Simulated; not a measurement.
# Fe2Ni6, r2SCAN: a self-consistent calculation at fixed positions

Program: an electronic-structure code (development build), plane waves with its own PAW datasets. The cell is strained, with displaced atoms. It was generated, and needn't be a real material.

## Input

Lengths are in Å, energies in eV and positions fractional. Keys for the starting density, mixing and convergence are left out.

```yaml
crystal:
  lattice:
    - [3.526776, -0.031262, -3.484286]
    - [-0.014783, 3.591254, 0.016479]
    - [3.474206, 0.001697, 3.431716]
  atoms:
    - { symbol: Fe, position: [0.991498, 0.023369, 0.994001] }
    - { symbol: Fe, position: [0.524886, 0.987079, 0.4821] }
    - { symbol: Ni, position: [0.25814, 0.543265, 0.74198] }
    - { symbol: Ni, position: [0.768013, 0.51525, 0.231841] }
    - { symbol: Ni, position: [0.970379, 0.992022, 0.533181] }
    - { symbol: Ni, position: [0.529647, 0.989611, 0.034664] }
    - { symbol: Ni, position: [0.289659, 0.501407, 0.2916] }
    - { symbol: Ni, position: [0.741828, 0.523426, 0.760206] }
kpoints:
  mp_grid: { grid: [4, 5, 4], shift: [0.5, 0.0, 0.5] }
magnetization:
  spin_polarized: false
scf:
  occupations: { method: fermi_dirac, width: 0.0109 }
  lower_state_search: "off"
hamiltonian:
  pseudopotentials: { kind: paw }
  xc: r2scan
basis:
  ecutwfc: 500
```

## Result

- Free energy: -44039.1282 eV per cell, -5504.8910 eV per atom (its zero depends on the PAW datasets)
- Energy extrapolated to zero smearing: -44039.1244 eV per cell
- Valence electrons: 140
- k-points at the start of the run: 40
- Spin: not polarised

Electrons near each atom are the smooth valence density's integral over a sphere (radii in Å: Fe 1.40, Ni 1.38). The spheres may overlap, only waves up to 11 Å⁻¹ are summed, and the values aren't ionic charges.

| Atom | Electrons |
|---|---|
| Fe 1 | 16.02 |
| Fe 2 | 16.27 |
| Ni 3 | 17.97 |
| Ni 4 | 18.14 |
| Ni 5 | 18.10 |
| Ni 6 | 18.18 |
| Ni 7 | 18.03 |
| Ni 8 | 18.16 |

Long-wave Fourier components of the smooth valence density, as its integral over the cell times exp(-iG·r), in electrons:

| h k l | d, Å | Re | Im |
|---|---|---|---|
| 1 0 0 | 4.957 | -3.65 | 9.28 |
| 0 0 1 | 4.883 | -2.05 | -0.58 |
| 0 1 0 | 3.591 | -3.80 | 8.54 |
| 1 0 1 | 3.500 | -1.33 | 14.0 |
| 1 0 -1 | 3.458 | -3.29 | -2.54 |
| 1 -1 0 | 2.925 | 3.08 | 9.66 |
| 0 1 1 | 2.894 | -2.27 | -3.18 |
| 0 1 -1 | 2.892 | 5.64 | -1.42 |
| 1 1 0 | 2.891 | 3.32 | 3.78 |
| 1 -1 1 | 2.517 | -4.46 | -1.18 |
| 1 -1 -1 | 2.502 | -4.21 | -8.61 |
| 1 1 1 | 2.496 | -4.92 | -0.01 |
| 1 1 -1 | 2.479 | -4.82 | -17.7 |
| 2 0 0 | 2.478 | -4.63 | 6.61 |

This state isn't known to be the ground state.
